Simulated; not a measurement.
# Cs2Cl6Au2, r2SCAN: a self-consistent calculation at fixed positions

Program: an electronic-structure code (development build), plane waves with its own PAW datasets. The cell matches entry 2310082 of the Crystallography Open Database, at 0.998 times its volume per atom.

## Input

Lengths are in Å, energies in eV and positions fractional. Keys for the starting density, mixing and convergence are left out.

```yaml
crystal:
  lattice:
    - [-3.590121, 3.590121, 5.006682]
    - [3.590121, -3.590121, 5.006682]
    - [3.590121, 3.590121, -5.006682]
  atoms:
    - { symbol: Cs, position: [0.75, 0.25, 0.5] }
    - { symbol: Cs, position: [0.25, 0.75, 0.5] }
    - { symbol: Cl, position: [0.261, 0.261, 0.522] }
    - { symbol: Cl, position: [0.261, 0.739, 0.0] }
    - { symbol: Cl, position: [0.739, 0.739, 0.478] }
    - { symbol: Cl, position: [0.739, 0.261, 0.0] }
    - { symbol: Au, position: [0.5, 0.5, 0.0] }
    - { symbol: Cl, position: [0.204, 0.204, 0.0] }
    - { symbol: Cl, position: [0.796, 0.796, 0.0] }
    - { symbol: Au, position: [0.0, 0.0, 0.0] }
kpoints:
  mp_grid: { grid: [3, 3, 4], shift: [0.5, 0.5, 0.0] }
magnetization:
  spin_polarized: false
scf:
  occupations: { method: fermi_dirac }
  lower_state_search: "off"
hamiltonian:
  pseudopotentials: { kind: paw }
  xc: r2scan
basis:
  ecutwfc: 500
```

## Result

- Free energy: -44210.6544 eV per cell, -4421.0654 eV per atom (its zero depends on the PAW datasets)
- Energy extrapolated to zero smearing: -44210.6444 eV per cell
- Valence electrons: 98
- k-points at the start of the run: 14
- Spin: not polarised

Electrons near each atom are the smooth valence density's integral over a sphere (radii in Å: Cs 1.40, Cl 1.28, Au 1.40). The spheres may overlap, only waves up to 11 Å⁻¹ are summed, and the values aren't ionic charges.

| Atom | Electrons |
|---|---|
| Cs 1 | 6.69 |
| Cs 2 | 6.69 |
| Cl 3 | 6.25 |
| Cl 4 | 6.25 |
| Cl 5 | 6.25 |
| Cl 6 | 6.25 |
| Au 7 | 17.82 |
| Cl 8 | 6.60 |
| Cl 9 | 6.60 |
| Au 10 | 18.51 |

Long-wave Fourier components of the smooth valence density, as its integral over the cell times exp(-iG·r), in electrons:

| h k l | d, Å | Re | Im |
|---|---|---|---|
| 0 1 0 | 5.835 | 1.72 | 0.00 |
| 0 1 -1 | 5.835 | 1.72 | 0.00 |
| 1 0 0 | 5.835 | 1.72 | 0.00 |
| 1 0 -1 | 5.835 | 1.72 | 0.00 |
| 0 0 1 | 5.077 | 30.9 | 0.00 |
| 1 -1 0 | 5.077 | 30.9 | 0.00 |
| 1 1 -1 | 5.007 | 32.4 | 0.00 |
| 1 -1 1 | 3.590 | 26.2 | 0.00 |
| 1 -1 -1 | 3.590 | 26.2 | 0.00 |
| 0 2 -1 | 3.565 | 27.3 | 0.00 |
| 1 1 0 | 3.565 | 27.3 | 0.00 |
| 1 1 -2 | 3.565 | 27.3 | 0.00 |
| 2 0 -1 | 3.565 | 27.3 | 0.00 |
| 0 1 1 | 3.058 | 3.03 | 0.00 |

This state isn't known to be the ground state.
